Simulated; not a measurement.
# Re8S4, a composed functional: a self-consistent calculation at fixed positions

Program: an electronic-structure code (development build), plane waves with its own PAW datasets. The cell is a known structure type with other elements put in, then strained and with its atoms displaced. It was generated, and needn't be a real material.

## Input

Lengths are in Å, energies in eV and positions fractional. Keys for the starting density, mixing and convergence are left out.

```yaml
crystal:
  lattice:
    - [4.04866, -0.000797, 0.006468]
    - [-0.0013, 6.602662, 0.004354]
    - [0.011597, 0.004788, 7.257272]
  atoms:
    - { symbol: Re, position: [0.794813, 0.118908, 0.470815] }
    - { symbol: Re, position: [0.682343, 0.912628, 0.940491] }
    - { symbol: Re, position: [0.402594, 0.369301, 0.545098] }
    - { symbol: Re, position: [0.07763, 0.589977, 0.025377] }
    - { symbol: Re, position: [0.541664, 0.786518, 0.346088] }
    - { symbol: Re, position: [0.000462, 0.212855, 0.871622] }
    - { symbol: Re, position: [0.876456, 0.778505, 0.658914] }
    - { symbol: Re, position: [0.51281, 0.297255, 0.098491] }
    - { symbol: S, position: [0.19656, 0.988053, 0.127875] }
    - { symbol: S, position: [0.372595, 0.024497, 0.598068] }
    - { symbol: S, position: [0.556984, 0.523594, 0.855495] }
    - { symbol: S, position: [0.903393, 0.465018, 0.357153] }
kpoints:
  mp_grid: { grid: [5, 3, 3], shift: [0.0, 0.0, 0.5] }
magnetization:
  spin_polarized: false
scf:
  occupations: { method: methfessel_paxton, width: 0.1 }
  lower_state_search: "off"
hamiltonian:
  pseudopotentials: { kind: paw }
  xc: { exchange: r2scan, correlation: pbe }
basis:
  ecutwfc: 500
```

## Result

- Free energy: -90641.2748 eV per cell, -7553.4396 eV per atom (its zero depends on the PAW datasets)
- Energy extrapolated to zero smearing: -90641.2738 eV per cell
- Valence electrons: 144
- k-points at the start of the run: 23
- Spin: not polarised

Electrons near each atom are the smooth valence density's integral over a sphere (radii in Å: Re 1.40, S 1.32). The spheres may overlap, only waves up to 11 Å⁻¹ are summed, and the values aren't ionic charges.

| Atom | Electrons |
|---|---|
| Re 1 | 14.37 |
| Re 2 | 14.03 |
| Re 3 | 13.87 |
| Re 4 | 13.75 |
| Re 5 | 13.59 |
| Re 6 | 13.80 |
| Re 7 | 13.81 |
| Re 8 | 13.82 |
| S 9 | 5.72 |
| S 10 | 6.26 |
| S 11 | 5.89 |
| S 12 | 5.61 |

Long-wave Fourier components of the smooth valence density, as its integral over the cell times exp(-iG·r), in electrons:

| h k l | d, Å | Re | Im |
|---|---|---|---|
| 0 0 1 | 7.257 | 4.32 | 5.49 |
| 0 1 0 | 6.603 | 5.44 | -5.02 |
| 0 1 1 | 4.887 | -4.86 | 4.12 |
| 0 1 -1 | 4.881 | -5.92 | -4.33 |
| 1 0 0 | 4.049 | -5.18 | 17.1 |
| 0 0 2 | 3.629 | 28.8 | 2.70 |
| 1 0 1 | 3.541 | 5.04 | 8.59 |
| 1 0 -1 | 3.531 | 13.5 | -19.1 |
| 1 -1 0 | 3.452 | 8.08 | 11.7 |
| 1 1 0 | 3.451 | -7.93 | 18.5 |
| 0 2 0 | 3.301 | -12.9 | 8.10 |
| 0 1 2 | 3.182 | -3.41 | -5.49 |
| 0 1 -2 | 3.178 | 1.80 | -19.4 |
| 1 1 1 | 3.121 | -10.2 | -2.20 |

This state isn't known to be the ground state.
